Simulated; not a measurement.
# Tm2Ge4Cu2, r2SCAN: a self-consistent calculation at fixed positions

Program: an electronic-structure code (development build), plane waves with its own PAW datasets. The cell is a known structure type with other elements put in, at an estimated volume. It was generated, and needn't be a real material.

## Input

Lengths are in Å, energies in eV and positions fractional. Keys for the starting density, mixing and convergence are left out.

```yaml
crystal:
  lattice:
    - [3.790097, 0.0, 0.0]
    - [0.0, 3.790097, 0.0]
    - [0.0, 0.0, 9.615872]
  atoms:
    - { symbol: Tm, position: [0.25, 0.25, 0.23632] }
    - { symbol: Tm, position: [0.75, 0.75, 0.76368] }
    - { symbol: Ge, position: [0.75, 0.25, 0.0] }
    - { symbol: Ge, position: [0.25, 0.75, 0.0] }
    - { symbol: Ge, position: [0.75, 0.75, 0.33565] }
    - { symbol: Ge, position: [0.25, 0.25, 0.66435] }
    - { symbol: Cu, position: [0.75, 0.25, 0.5] }
    - { symbol: Cu, position: [0.25, 0.75, 0.5] }
kpoints:
  mp_grid: { grid: [5, 5, 2], shift: [0.5, 0.5, 0.5] }
magnetization:
  spin_polarized: false
scf:
  occupations: { method: fermi_dirac }
hamiltonian:
  pseudopotentials: { kind: paw }
  xc: r2scan
basis:
  ecutwfc: 500
```

## Result

- Free energy: -56320.8299 eV per cell, -7040.1037 eV per atom (its zero depends on the PAW datasets)
- Energy extrapolated to zero smearing: -56320.5293 eV per cell
- Valence electrons: 140
- k-points at the start of the run: 25 (the crystal's symmetry wasn't imposed)
- Spin: not polarised

Electrons near each atom are the smooth valence density's integral over a sphere (radii in Å: Tm 1.40, Ge 1.40, Cu 1.40). The spheres may overlap, only waves up to 11 Å⁻¹ are summed, and the values aren't ionic charges.

| Atom | Electrons |
|---|---|
| Tm 1 | 21.00 |
| Tm 2 | 21.00 |
| Ge 3 | 13.12 |
| Ge 4 | 13.12 |
| Ge 5 | 13.24 |
| Ge 6 | 13.24 |
| Cu 7 | 18.93 |
| Cu 8 | 18.93 |

Long-wave Fourier components of the smooth valence density, as the integral over the cell of the density times exp(-iG·r), in electrons:

| h k l | d, Å | Re | Im |
|---|---|---|---|
| 0 0 1 | 9.616 | -20.1 | 0.00 |
| 0 0 2 | 4.808 | 8.20 | 0.00 |
| 0 1 1 | 3.526 | -16.0 | 0.00 |
| 0 1 -1 | 3.526 | 16.0 | 0.00 |
| 1 0 1 | 3.526 | -16.0 | 0.00 |
| 1 0 -1 | 3.526 | 16.0 | 0.00 |
| 0 0 3 | 3.205 | 1.79 | 0.00 |
| 0 1 2 | 2.977 | -22.3 | 0.00 |
| 0 1 -2 | 2.977 | 22.3 | 0.00 |
| 1 0 2 | 2.977 | -22.3 | 0.00 |
| 1 0 -2 | 2.977 | 22.3 | 0.00 |
| 1 1 0 | 2.680 | -1.73 | 0.00 |
| 1 -1 0 | 2.680 | 1.73 | 0.00 |
| 1 1 1 | 2.582 | -2.84 | 0.00 |

This state isn't known to be the ground state. Spin polarisation was switched off, and a magnetic state may lie much lower.
